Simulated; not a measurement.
# NiCr2, PBEsol: a self-consistent calculation at fixed positions

Program: an electronic-structure code (development build), plane waves with its own PAW datasets. The cell is a known structure type with other elements put in, at an estimated volume. It was generated, and needn't be a real material.

## Input

Lengths are in Å, energies in eV and positions fractional. Keys for the starting density, mixing and convergence are left out.

```yaml
crystal:
  lattice:
    - [1.45153, 2.514122, 0.0]
    - [-1.45153, 2.514122, 0.0]
    - [0.0, -1.676078, 4.775799]
  atoms:
    - { symbol: Ni, position: [0.0, 0.0, 0.0] }
    - { symbol: Cr, position: [0.255, 0.255, 0.765] }
    - { symbol: Cr, position: [0.745, 0.745, 0.235] }
kpoints:
  mp_grid: { grid: [7, 7, 4], shift: [0.0, 0.0, 0.5] }
magnetization:
  spin_polarized: false
scf:
  occupations: { method: gaussian, width: 0.1604 }
  lower_state_search: "off"
hamiltonian:
  pseudopotentials: { kind: paw }
  xc: pbesol
basis:
  ecutwfc: 420
```

## Result

- Free energy: -12497.2081 eV per cell, -4165.7360 eV per atom (its zero depends on the PAW datasets)
- Energy extrapolated to zero smearing: -12497.1842 eV per cell
- Valence electrons: 46
- k-points at the start of the run: 56
- Spin: not polarised

Electrons near each atom are the smooth valence density's integral over a sphere (radii in Å: Ni 1.38, Cr 1.40). The spheres may overlap, only waves up to 11 Å⁻¹ are summed, and the values aren't ionic charges.

| Atom | Electrons |
|---|---|
| Ni 1 | 20.17 |
| Cr 2 | 14.49 |
| Cr 3 | 14.49 |

Long-wave Fourier components of the smooth valence density, as its integral over the cell times exp(-iG·r), in electrons:

| h k l | d, Å | Re | Im |
|---|---|---|---|
| 0 0 1 | 4.776 | 18.1 | 0.00 |
| 0 1 0 | 2.476 | 11.7 | 0.00 |
| 1 1 -1 | 2.476 | 11.7 | 0.00 |
| 1 0 0 | 2.476 | 11.7 | 0.00 |
| 0 0 2 | 2.388 | -3.43 | 0.00 |
| 0 1 -1 | 2.372 | -3.72 | 0.00 |
| 1 1 0 | 2.372 | -3.72 | 0.00 |
| 1 0 -1 | 2.372 | -3.72 | 0.00 |
| 0 1 1 | 2.058 | 24.1 | 0.00 |
| 1 1 -2 | 2.058 | 24.1 | 0.00 |
| 1 0 1 | 2.058 | 24.1 | 0.00 |
| 0 1 -2 | 1.890 | 7.83 | 0.00 |
| 1 1 1 | 1.890 | 7.83 | 0.00 |
| 1 0 -2 | 1.890 | 7.83 | 0.00 |

This state isn't known to be the ground state.
